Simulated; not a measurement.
# Cl4N4Ti4, PBE: a self-consistent calculation at fixed positions

Program: an electronic-structure code (development build), plane waves with its own PAW datasets. The cell is a crystal's, with a point defect. It was generated, and needn't be a real material.

## Input

Lengths are in Å, energies in eV and positions fractional. Keys for the starting density, mixing and convergence are left out.

```yaml
crystal:
  lattice:
    - [4.035898, 3.389285, -0.022761]
    - [-3.980685, 3.322566, -0.004486]
    - [-0.018111, -0.032629, 8.028809]
  atoms:
    - { symbol: Cl, position: [0.008446, 0.997488, 0.330741] }
    - { symbol: Cl, position: [0.50727, 0.511552, 0.341427] }
    - { symbol: Cl, position: [0.497345, 0.016869, 0.661831] }
    - { symbol: "N", position: [0.998563, 0.506406, 0.6603] }
    - { symbol: "N", position: [0.989761, 0.999897, 0.949894] }
    - { symbol: Cl, position: [0.498809, 0.503961, 0.950569] }
    - { symbol: "N", position: [0.511292, 0.99947, 0.045411] }
    - { symbol: "N", position: [0.993219, 0.502871, 0.045696] }
    - { symbol: Ti, position: [0.250184, 0.245209, 0.091457] }
    - { symbol: Ti, position: [0.749016, 0.752229, 0.095825] }
    - { symbol: Ti, position: [0.759715, 0.260306, 0.898137] }
    - { symbol: Ti, position: [0.247405, 0.745689, 0.898723] }
kpoints:
  mp_grid: { grid: [4, 4, 3], shift: [0.5, 0.5, 0.5] }
magnetization:
  spin_polarized: false
scf:
  occupations: { method: fermi_dirac }
  lower_state_search: "off"
hamiltonian:
  pseudopotentials: { kind: paw }
  xc: pbe
basis:
  ecutwfc: 420
```

## Result

- Free energy: -15858.6819 eV per cell, -1321.5568 eV per atom (its zero depends on the PAW datasets)
- Energy extrapolated to zero smearing: -15858.5863 eV per cell
- Valence electrons: 96
- k-points at the start of the run: 24
- Spin: not polarised

Electrons near each atom are the smooth valence density's integral over a sphere (radii in Å: Cl 1.28, N 1.02, Ti 1.40). The spheres may overlap, only waves up to 11 Å⁻¹ are summed, and the values aren't ionic charges.

| Atom | Electrons |
|---|---|
| Cl 1 | 6.16 |
| Cl 2 | 6.15 |
| Cl 3 | 6.16 |
| N 4 | 4.24 |
| N 5 | 4.92 |
| Cl 6 | 7.18 |
| N 7 | 4.93 |
| N 8 | 4.95 |
| Ti 9 | 11.53 |
| Ti 10 | 11.76 |
| Ti 11 | 11.64 |
| Ti 12 | 11.55 |

Long-wave Fourier components of the smooth valence density, as its integral over the cell times exp(-iG·r), in electrons:

| h k l | d, Å | Re | Im |
|---|---|---|---|
| 0 0 1 | 8.029 | 42.8 | 0.14 |
| 1 0 0 | 5.188 | -1.34 | 0.65 |
| 0 1 0 | 5.104 | -0.32 | 0.34 |
| 1 0 -1 | 4.376 | 0.28 | 1.20 |
| 1 0 1 | 4.339 | 0.81 | -0.09 |
| 0 1 -1 | 4.314 | -1.97 | 0.39 |
| 0 1 1 | 4.301 | -0.15 | -0.26 |
| 0 0 2 | 4.014 | 17.5 | 1.75 |
| 1 -1 0 | 4.008 | 1.08 | -0.53 |
| 1 -1 -1 | 3.592 | 0.31 | 29.1 |
| 1 -1 1 | 3.579 | 0.84 | -27.4 |
| 1 1 0 | 3.356 | 0.61 | -0.63 |
| 1 0 -2 | 3.189 | -0.47 | -0.47 |
| 1 0 2 | 3.161 | 0.04 | 0.70 |

This state isn't known to be the ground state.
